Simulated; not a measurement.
# Ti3Si, r2SCAN: a self-consistent calculation at fixed positions

Program: an electronic-structure code (development build), plane waves with its own PAW datasets. The cell is a known structure type with other elements put in, at an estimated volume. It was generated, and needn't be a real material.

## Input

Lengths are in Å, energies in eV and positions fractional. Keys for the starting density, mixing and convergence are left out.

```yaml
crystal:
  lattice:
    - [0.0, 3.02839676, 3.02839676]
    - [3.02839676, 0.0, 3.02839676]
    - [3.02839676, 3.02839676, 0.0]
  atoms:
    - { symbol: Ti, position: [0.5, 0.5, 0.5] }
    - { symbol: Ti, position: [0.25, 0.25, 0.25] }
    - { symbol: Ti, position: [0.75, 0.75, 0.75] }
    - { symbol: Si, position: [0.0, 0.0, 0.0] }
kpoints:
  mp_grid: { grid: [5, 5, 5], shift: [0.0, 0.0, 0.0] }
magnetization:
  spin_polarized: false
scf:
  occupations: { method: tetrahedron }
  lower_state_search: "off"
hamiltonian:
  pseudopotentials: { kind: paw }
  xc: r2scan
basis:
  ecutwfc: 500
```

## Result

- Free energy: -8153.1810 eV per cell, -2038.2952 eV per atom (its zero depends on the PAW datasets)
- Valence electrons: 40
- k-points at the start of the run: 10
- Spin: not polarised

Electrons near each atom are the smooth valence density's integral over a sphere (radii in Å: Ti 1.40, Si 1.40). The spheres may overlap, only waves up to 11 Å⁻¹ are summed, and the values aren't ionic charges.

| Atom | Electrons |
|---|---|
| Ti 1 | 11.37 |
| Ti 2 | 11.31 |
| Ti 3 | 11.31 |
| Si 4 | 3.73 |

Long-wave Fourier components of the smooth valence density, as its integral over the cell times exp(-iG·r), in electrons:

| h k l | d, Å | Re | Im |
|---|---|---|---|
| 0 0 1 | 3.497 | -6.64 | 0.00 |
| 0 1 0 | 3.497 | -6.64 | 0.00 |
| 1 0 0 | 3.497 | -6.64 | 0.00 |
| 1 1 1 | 3.497 | -6.64 | 0.00 |
| 0 1 1 | 3.028 | -6.23 | 0.00 |
| 1 0 1 | 3.028 | -6.23 | 0.00 |
| 1 1 0 | 3.028 | -6.23 | 0.00 |
| 0 1 -1 | 2.141 | 15.8 | 0.00 |
| 1 0 -1 | 2.141 | 15.8 | 0.00 |
| 1 1 2 | 2.141 | 15.8 | 0.00 |
| 1 2 1 | 2.141 | 15.8 | 0.00 |
| 1 -1 0 | 2.141 | 15.8 | 0.00 |
| 2 1 1 | 2.141 | 15.8 | 0.00 |
| 0 1 2 | 1.826 | -4.41 | 0.00 |

This state isn't known to be the ground state.
